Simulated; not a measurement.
# Cr2Sb2, PBE +U: a self-consistent calculation at fixed positions

Program: an electronic-structure code (development build), plane waves with its own PAW datasets. The cell is a known structure type with other elements put in, at an estimated volume. It was generated, and needn't be a real material.

## Input

Lengths are in Å, energies in eV and positions fractional. Keys for the starting density, mixing and convergence are left out.

```yaml
crystal:
  lattice:
    - [5.58206557, 2.79103278, 2.79103278]
    - [2.79103278, 5.58206557, 2.79103278]
    - [2.79103278, 2.79103278, 5.58206557]
  atoms:
    - { symbol: Cr, position: [0.0, 0.0, 0.0], spin: 3.0 }
    - { symbol: Cr, position: [0.5, 0.5, 0.5], spin: -3.0 }
    - { symbol: Sb, position: [0.25, 0.25, 0.25] }
    - { symbol: Sb, position: [0.75, 0.75, 0.75] }
kpoints:
  mp_grid: { grid: [5, 5, 5], shift: [0.5, 0.5, 0.5] }
magnetization:
  spin_polarized: true
scf:
  occupations: { method: fermi_dirac }
hamiltonian:
  pseudopotentials: { kind: paw }
  xc: pbe
  hubbard:
    sites: [{ species: Cr, l: d, u_eff: 3.14 }]
    projectors: all-electron-ortho-atomic
basis:
  ecutwfc: 420
```

## Result

- Free energy: -19720.1845 eV per cell, -4930.0461 eV per atom (its zero depends on the PAW datasets)
- Energy extrapolated to zero smearing: -19720.1523 eV per cell
- Valence electrons: 58
- k-points at the start of the run: 19
- Spin: collinear
- Total spin moment of the cell: about 0.0 μB

Electrons near each atom are the smooth valence density's integral over a sphere (radii in Å: Cr 1.40, Sb 1.40). The spheres may overlap, only waves up to 11 Å⁻¹ are summed, and the values aren't ionic charges. The spin moments are the program's own, from other spheres that don't overlap.

| Atom | Electrons | Spin moment, μB |
|---|---|---|
| Cr 1 | 13.10 | 3.81 |
| Cr 2 | 13.10 | -3.81 |
| Sb 3 | 13.23 | 0.00 |
| Sb 4 | 13.23 | 0.00 |

Long-wave Fourier components of the smooth valence density, as the integral over the cell of the density times exp(-iG·r), in electrons:

| h k l | d, Å | Re | Im |
|---|---|---|---|
| 1 0 1 | 3.223 | 0.80 | 0.00 |
| 1 1 0 | 3.223 | 0.80 | 0.00 |
| 0 1 1 | 3.223 | 0.80 | 0.00 |
| 2 2 2 | 3.223 | 0.83 | 0.00 |
| 1 1 2 | 2.791 | 34.5 | 0.00 |
| 1 2 1 | 2.791 | 34.5 | 0.00 |
| 2 1 1 | 2.791 | 34.5 | 0.00 |
| 0 1 -1 | 1.974 | 24.6 | 0.00 |
| 1 -1 0 | 1.974 | 24.6 | 0.00 |
| 1 0 -1 | 1.974 | 24.6 | 0.00 |
| 3 2 3 | 1.974 | 24.7 | 0.00 |
| 3 3 2 | 1.974 | 24.7 | 0.00 |
| 2 3 3 | 1.974 | 24.7 | 0.00 |
| 0 0 2 | 1.683 | 1.56 | 0.00 |

This state isn't known to be the ground state.
